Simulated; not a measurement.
# Mn2O8V3, a composed functional: a self-consistent calculation at fixed positions

Program: an electronic-structure code (development build), plane waves with its own PAW datasets. The cell is a known structure type with other elements put in, at an estimated volume. It was generated, and needn't be a real material.

## Input

Lengths are in Å, energies in eV and positions fractional. Keys for the starting density, mixing and convergence are left out.

```yaml
crystal:
  lattice:
    - [4.86979466, 2.83045818, 0.0]
    - [4.86979466, -2.83045818, 0.0]
    - [1.13939642, 0.0, -4.80125104]
  atoms:
    - { symbol: Mn, position: [0.2803, 0.2803, 0.5693] }
    - { symbol: Mn, position: [0.7197, 0.7197, 0.4307] }
    - { symbol: O, position: [0.346, 0.8916, 0.6335] }
    - { symbol: O, position: [0.1084, 0.654, 0.3665] }
    - { symbol: O, position: [0.654, 0.1084, 0.3665] }
    - { symbol: O, position: [0.8916, 0.346, 0.6335] }
    - { symbol: O, position: [0.1021, 0.1021, 0.1366] }
    - { symbol: O, position: [0.8979, 0.8979, 0.8634] }
    - { symbol: O, position: [0.3964, 0.3964, 0.8887] }
    - { symbol: O, position: [0.6036, 0.6036, 0.1113] }
    - { symbol: V, position: [0.2589, 0.7411, 0.0] }
    - { symbol: V, position: [0.7411, 0.2589, 0.0] }
    - { symbol: V, position: [0.0, 0.0, 0.5] }
kpoints:
  mp_grid: { grid: [4, 4, 4], shift: [0.5, 0.5, 0.5] }
magnetization:
  spin_polarized: false
scf:
  occupations: { method: cold, width: 0.0164 }
  lower_state_search: "off"
hamiltonian:
  pseudopotentials: { kind: paw }
  xc:
    exchange: { pbe: { weight: 1.0, kappa: 0.483, mu: 0.1119 } }
    correlation: pbesol
basis:
  ecutwfc: 420
```

## Result

- Free energy: -20840.5272 eV per cell, -1603.1175 eV per atom (its zero depends on the PAW datasets)
- Energy extrapolated to zero smearing: -20840.5272 eV per cell
- Valence electrons: 117
- k-points at the start of the run: 20
- Spin: not polarised

Electrons near each atom are the smooth valence density's integral over a sphere (radii in Å: Mn 1.40, O 0.95, V 1.40). The spheres may overlap, only waves up to 11 Å⁻¹ are summed, and the values aren't ionic charges.

| Atom | Electrons |
|---|---|
| Mn 1 | 14.86 |
| Mn 2 | 14.86 |
| O 3 | 5.75 |
| O 4 | 5.75 |
| O 5 | 5.75 |
| O 6 | 5.75 |
| O 7 | 5.73 |
| O 8 | 5.73 |
| O 9 | 5.68 |
| O 10 | 5.68 |
| V 11 | 13.71 |
| V 12 | 13.71 |
| V 13 | 13.85 |

Long-wave Fourier components of the smooth valence density, as its integral over the cell times exp(-iG·r), in electrons:

| h k l | d, Å | Re | Im |
|---|---|---|---|
| 0 1 0 | 4.860 | 6.87 | 0.00 |
| 1 0 0 | 4.860 | 6.87 | 0.00 |
| 0 0 1 | 4.801 | -11.4 | 0.00 |
| 1 1 0 | 4.738 | 15.5 | 0.00 |
| 1 1 1 | 3.845 | 29.6 | 0.00 |
| 1 0 1 | 3.638 | 1.64 | 0.00 |
| 0 1 1 | 3.638 | 1.64 | 0.00 |
| 0 1 -1 | 3.230 | -17.6 | 0.00 |
| 1 0 -1 | 3.230 | -17.6 | 0.00 |
| 1 1 -1 | 3.040 | 30.4 | 0.00 |
| 1 -1 0 | 2.830 | 12.9 | 0.00 |
| 1 2 0 | 2.758 | 16.2 | 0.00 |
| 2 1 0 | 2.758 | 16.2 | 0.00 |
| 1 2 1 | 2.632 | -22.5 | 0.00 |

This state isn't known to be the ground state.
